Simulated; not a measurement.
# Ho2I2O2, HSE06: a self-consistent calculation at fixed positions

Program: an electronic-structure code (development build), plane waves with its own PAW datasets. The cell is a known structure type with other elements put in, at an estimated volume. It was generated, and needn't be a real material.

## Input

Lengths are in Å, energies in eV and positions fractional. Keys for the starting density, mixing and convergence are left out.

```yaml
crystal:
  lattice:
    - [3.883396, 0.0, 0.0]
    - [0.0, 3.883396, 0.0]
    - [0.0, 0.0, 9.24829]
  atoms:
    - { symbol: Ho, position: [0.75, 0.75, 0.38386], spin: -4.0 }
    - { symbol: Ho, position: [0.25, 0.25, 0.61614], spin: 4.0 }
    - { symbol: I, position: [0.25, 0.25, 0.17918] }
    - { symbol: I, position: [0.75, 0.75, 0.82082] }
    - { symbol: O, position: [0.75, 0.25, 0.5] }
    - { symbol: O, position: [0.25, 0.75, 0.5] }
kpoints:
  mp_grid: { grid: [5, 5, 2], shift: [0, 0, 0] }
magnetization:
  spin_polarized: true
scf:
  occupations: { method: gaussian, width: 0.1599 }
hamiltonian:
  pseudopotentials: { kind: paw }
  xc: hse06
basis:
  ecutwfc: 420
```

## Result

- Free energy: -38821.2918 eV per cell, -6470.2153 eV per atom (its zero depends on the PAW datasets)
- Energy extrapolated to zero smearing: -38821.2918 eV per cell
- Valence electrons: 88
- k-points at the start of the run: 12
- Spin: collinear
- Total spin moment of the cell: about 0.0 μB

Electrons near each atom are the smooth valence density's integral over a sphere (radii in Å: Ho 1.40, I 1.40, O 0.95). The spheres may overlap, only waves up to 11 Å⁻¹ are summed, and the values aren't ionic charges. The spin moments are the program's own, from other spheres that don't overlap.

| Atom | Electrons | Spin moment, μB |
|---|---|---|
| Ho 1 | 18.89 | -3.95 |
| Ho 2 | 18.89 | 3.95 |
| I 3 | 15.17 | 0.01 |
| I 4 | 15.17 | -0.01 |
| O 5 | 5.83 | 0.00 |
| O 6 | 5.83 | 0.00 |

Long-wave Fourier components of the smooth valence density, as its integral over the cell times exp(-iG·r), in electrons:

| h k l | d, Å | Re | Im |
|---|---|---|---|
| 0 0 1 | 9.248 | -27.3 | 0.00 |
| 0 0 2 | 4.624 | -2.17 | 0.00 |
| 0 1 1 | 3.580 | -1.22 | 0.00 |
| 0 1 -1 | 3.580 | 1.22 | 0.00 |
| 1 0 1 | 3.580 | -1.22 | 0.00 |
| 1 0 -1 | 3.580 | 1.22 | 0.00 |
| 0 0 3 | 3.083 | -13.6 | 0.00 |
| 0 1 2 | 2.974 | -42.1 | 0.00 |
| 0 1 -2 | 2.974 | 42.1 | 0.00 |
| 1 0 2 | 2.974 | -42.1 | 0.00 |
| 1 0 -2 | 2.974 | 42.1 | 0.00 |
| 1 1 0 | 2.746 | -35.1 | 0.00 |
| 1 -1 0 | 2.746 | 35.1 | 0.00 |
| 1 1 1 | 2.632 | 2.11 | 0.00 |

This state isn't known to be the ground state. A hybrid can settle in a wrong state on a partly filled d or f shell, so these values are doubtful.
